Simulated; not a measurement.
# Pt3Gd, r2SCAN: a self-consistent calculation at fixed positions

Program: an electronic-structure code (development build), plane waves with its own PAW datasets. The cell is a known structure type with other elements put in, at an estimated volume. It was generated, and needn't be a real material.

## Input

Lengths are in Å, energies in eV and positions fractional. Keys for the starting density, mixing and convergence are left out.

```yaml
crystal:
  lattice:
    - [4.134104, 0.0, 0.0]
    - [0.0, 4.134104, 0.0]
    - [0.0, 0.0, 4.134104]
  atoms:
    - { symbol: Pt, position: [0.0, 0.5, 0.5] }
    - { symbol: Pt, position: [0.5, 0.0, 0.5] }
    - { symbol: Pt, position: [0.5, 0.5, 0.0] }
    - { symbol: Gd, position: [0.0, 0.0, 0.0] }
kpoints:
  mp_grid: { grid: [4, 4, 4], shift: [0.5, 0.5, 0.5] }
magnetization:
  spin_polarized: false
scf:
  occupations: { method: fermi_dirac, width: 0.1001 }
  lower_state_search: standard
hamiltonian:
  pseudopotentials: { kind: paw }
  xc: r2scan
basis:
  ecutwfc: 500
```

## Result

- Free energy: -46952.1555 eV per cell, -11738.0389 eV per atom (its zero depends on the PAW datasets)
- Energy extrapolated to zero smearing: -46951.9962 eV per cell
- Valence electrons: 72
- k-points at the start of the run: 32 (the crystal's symmetry wasn't imposed)
- Spin: not polarised

Electrons near each atom are the smooth valence density's integral over a sphere (radii in Å: Pt 1.40, Gd 1.40). The spheres may overlap, only waves up to 11 Å⁻¹ are summed, and the values aren't ionic charges.

| Atom | Electrons |
|---|---|
| Pt 1 | 16.99 |
| Pt 2 | 16.99 |
| Pt 3 | 16.99 |
| Gd 4 | 16.02 |

Long-wave Fourier components of the smooth valence density, as its integral over the cell times exp(-iG·r), in electrons:

| h k l | d, Å | Re | Im |
|---|---|---|---|
| 0 0 1 | 4.134 | -0.54 | 0.00 |
| 0 1 0 | 4.134 | -0.54 | 0.00 |
| 1 0 0 | 4.134 | -0.54 | 0.00 |
| 0 1 1 | 2.923 | -0.37 | 0.00 |
| 0 1 -1 | 2.923 | -0.36 | 0.00 |
| 1 0 1 | 2.923 | -0.37 | 0.00 |
| 1 0 -1 | 2.923 | -0.36 | 0.00 |
| 1 1 0 | 2.923 | -0.37 | 0.00 |
| 1 -1 0 | 2.923 | -0.36 | 0.00 |
| 1 1 1 | 2.387 | 33.5 | 0.00 |
| 1 1 -1 | 2.387 | 33.5 | 0.00 |
| 1 -1 1 | 2.387 | 33.5 | 0.00 |
| 1 -1 -1 | 2.387 | 33.5 | 0.00 |
| 0 0 2 | 2.067 | 27.1 | 0.00 |

This state isn't known to be the ground state.
